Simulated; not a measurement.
# Yb3P3, PBE: a self-consistent calculation at fixed positions

Program: an electronic-structure code (development build), plane waves with its own PAW datasets. The cell is a slab in vacuum. It was generated, and needn't be a real material.

## Input

Lengths are in Å, energies in eV and positions fractional. Keys for the starting density, mixing and convergence are left out.

```yaml
crystal:
  lattice:
    - [13.365637, 0.0, 0.0]
    - [0.002707, 5.121455, 0.0]
    - [0.0, 0.0, 18.21495385]
  atoms:
    - { symbol: Yb, position: [0.980432, 0.734399, 0.50158892] }
    - { symbol: Yb, position: [0.19902, 0.254492, 0.53335045] }
    - { symbol: Yb, position: [0.757519, 0.252758, 0.46664955] }
    - { symbol: P, position: [0.975358, 0.255514, 0.49967847] }
    - { symbol: P, position: [0.151393, 0.74945, 0.52873615] }
    - { symbol: P, position: [0.809825, 0.752003, 0.48179065] }
kpoints:
  mp_grid: { grid: [2, 4, 1], shift: [0.5, 0.0, 0.0] }
magnetization:
  spin_polarized: false
scf:
  occupations: { method: fermi_dirac }
  lower_state_search: "off"
hamiltonian:
  pseudopotentials: { kind: paw }
  xc: pbe
efield:
  axis: 3
  dipole_correction: true
basis:
  ecutwfc: 420
```

## Result

- Free energy: -43651.2383 eV per cell, -7275.2064 eV per atom (its zero depends on the PAW datasets)
- Energy extrapolated to zero smearing: -43651.0804 eV per cell
- Valence electrons: 87
- k-points at the start of the run: 4
- Spin: not polarised

Electrons near each atom are the smooth valence density's integral over a sphere (radii in Å: Yb 1.40, P 1.39). The spheres may overlap, only waves up to 11 Å⁻¹ are summed, and the values aren't ionic charges.

| Atom | Electrons |
|---|---|
| Yb 1 | 22.51 |
| Yb 2 | 22.04 |
| Yb 3 | 22.03 |
| P 4 | 4.44 |
| P 5 | 4.64 |
| P 6 | 4.63 |

Long-wave Fourier components of the smooth valence density, as its integral over the cell times exp(-iG·r), in electrons:

| h k l | d, Å | Re | Im |
|---|---|---|---|
| 0 0 1 | 18.215 | -84.5 | 0.57 |
| 1 0 0 | 13.366 | 41.3 | 5.37 |
| 1 0 1 | 10.776 | -30.0 | -3.51 |
| 1 0 -1 | 10.776 | -50.8 | -7.07 |
| 0 0 2 | 9.107 | 77.5 | -1.04 |
| 1 0 2 | 7.526 | 18.2 | 1.71 |
| 1 0 -2 | 7.526 | 57.4 | 8.42 |
| 2 0 0 | 6.683 | -18.3 | -5.46 |
| 2 0 1 | 6.274 | 21.4 | 6.30 |
| 2 0 -1 | 6.274 | 13.1 | 3.96 |
| 0 0 3 | 6.072 | -67.4 | 1.35 |
| 1 0 3 | 5.528 | -7.35 | -0.14 |
| 1 0 -3 | 5.528 | -60.7 | -9.26 |
| 2 0 2 | 5.388 | -22.0 | -6.42 |

This state isn't known to be the ground state.
